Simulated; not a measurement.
# H2Y2C, PBE: a self-consistent calculation at fixed positions

Program: an electronic-structure code (development build), plane waves with its own PAW datasets. The cell matches entry 1531885 of the Crystallography Open Database, at 1.002 times its volume per atom.

## Input

Lengths are in Å, energies in eV and positions fractional. Keys for the starting density, mixing and convergence are left out.

```yaml
crystal:
  lattice:
    - [1.828983, 3.16789, 0.0]
    - [-1.828983, 3.16789, 0.0]
    - [0.0, 0.0, 6.001183]
  atoms:
    - { symbol: H, position: [0.3333, 0.3334, 0.607] }
    - { symbol: H, position: [0.6667, 0.6666, 0.393] }
    - { symbol: "Y", position: [0.3333, 0.3334, 0.2265] }
    - { symbol: "Y", position: [0.6667, 0.6666, 0.7735] }
    - { symbol: C, position: [0.0, 0.0, 0.0] }
kpoints:
  mp_grid: { grid: [6, 6, 3], shift: [0.0, 0.0, 0.0] }
magnetization:
  spin_polarized: false
scf:
  occupations: { method: fermi_dirac }
  lower_state_search: "off"
hamiltonian:
  pseudopotentials: { kind: paw }
  xc: pbe
basis:
  ecutwfc: 420
```

## Result

- Free energy: -7982.7838 eV per cell, -1596.5568 eV per atom (its zero depends on the PAW datasets)
- Energy extrapolated to zero smearing: -7982.7729 eV per cell
- Valence electrons: 28
- k-points at the start of the run: 34
- Spin: not polarised

Electrons near each atom are the smooth valence density's integral over a sphere (radii in Å: H 0.66, Y 1.40, C 1.06). The spheres may overlap, only waves up to 11 Å⁻¹ are summed, and the values aren't ionic charges.

| Atom | Electrons |
|---|---|
| H 1 | 0.68 |
| H 2 | 0.68 |
| Y 3 | 8.95 |
| Y 4 | 8.95 |
| C 5 | 3.67 |

Long-wave Fourier components of the smooth valence density, as its integral over the cell times exp(-iG·r), in electrons:

| h k l | d, Å | Re | Im |
|---|---|---|---|
| 0 0 1 | 6.001 | 4.88 | 0.00 |
| 0 1 0 | 3.168 | -3.79 | 0.00 |
| 1 0 0 | 3.168 | -3.79 | 0.00 |
| 1 1 0 | 3.168 | -3.79 | 0.00 |
| 0 0 2 | 3.001 | -7.26 | 0.00 |
| 0 1 1 | 2.801 | -5.37 | 0.00 |
| 0 1 -1 | 2.801 | 9.72 | 0.00 |
| 1 0 1 | 2.801 | -5.37 | 0.00 |
| 1 0 -1 | 2.801 | 9.73 | 0.00 |
| 1 1 1 | 2.801 | 9.73 | 0.00 |
| 1 1 -1 | 2.801 | -5.37 | 0.00 |
| 0 1 2 | 2.179 | 1.89 | 0.00 |
| 0 1 -2 | 2.179 | 7.09 | 0.00 |
| 1 0 2 | 2.179 | 1.89 | 0.00 |

This state isn't known to be the ground state.
